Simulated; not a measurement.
# Se2NiAg, PBE with spin-orbit coupling: a self-consistent calculation at fixed positions

Program: an electronic-structure code (development build), plane waves with its own PAW datasets. The cell is a known structure type with other elements put in, at an estimated volume. It was generated, and needn't be a real material.

## Input

Lengths are in Å, energies in eV and positions fractional. Keys for the starting density, mixing and convergence are left out.

```yaml
crystal:
  lattice:
    - [3.637067, 0.0, 0.0]
    - [-1.818533, 3.149793, 0.0]
    - [-1.818533, 1.049931, 6.969974]
  atoms:
    - { symbol: Se, position: [0.14, 0.86, 0.42] }
    - { symbol: Ni, position: [0.73, 0.27, 0.19], spin: 2, spin_axis: [-0.24982, 0.14423, 0.95749] }
    - { symbol: Ag, position: [0.27, 0.73, 0.81] }
    - { symbol: Se, position: [0.0, 0.0, 0.0] }
kpoints:
  mp_grid: { grid: [6, 6, 3], shift: [0.5, 0.5, 0.5] }
magnetization:
  noncollinear: true
  spin_orbit: true
scf:
  occupations: { method: fermi_dirac }
hamiltonian:
  pseudopotentials: { kind: paw_fr }
  xc: pbe
basis:
  ecutwfc: 420
```

## Result

- Free energy: -24370.6212 eV per cell, -6092.6553 eV per atom (its zero depends on the PAW datasets)
- Energy extrapolated to zero smearing: -24370.5713 eV per cell
- Valence electrons: 69
- k-points at the start of the run: 108
- Spin: spinor wavefunctions, with every site's spin moment under 0.01 μB

Electrons near each atom are the smooth valence density's integral over a sphere (radii in Å: Se 1.40, Ni 1.38, Ag 1.40). The spheres may overlap, only waves up to 11 Å⁻¹ are summed, and the values aren't ionic charges.

| Atom | Electrons |
|---|---|
| Se 1 | 14.84 |
| Ni 2 | 17.53 |
| Ag 3 | 18.19 |
| Se 4 | 15.29 |

Long-wave Fourier components of the smooth valence density, as its integral over the cell times exp(-iG·r), in electrons:

| h k l | d, Å | Re | Im |
|---|---|---|---|
| 0 0 1 | 6.970 | 14.4 | -6.65 |
| 0 0 2 | 3.485 | -2.47 | 9.59 |
| 0 1 0 | 3.115 | 14.8 | 7.66 |
| 1 0 0 | 3.115 | 14.8 | -7.66 |
| 1 -1 -1 | 3.115 | 14.8 | 7.67 |
| 0 1 1 | 3.016 | -16.6 | -10.9 |
| 1 0 -1 | 3.016 | -16.6 | 10.9 |
| 1 -1 0 | 3.016 | -16.6 | -10.9 |
| 0 1 -1 | 2.698 | 22.2 | -4.30 |
| 1 0 1 | 2.698 | 22.2 | 4.30 |
| 1 -1 -2 | 2.698 | 22.1 | -4.31 |
| 0 1 2 | 2.516 | -7.09 | 10.2 |
| 1 0 -2 | 2.516 | -7.09 | -10.2 |
| 1 -1 1 | 2.516 | -7.08 | 10.2 |

This state isn't known to be the ground state.
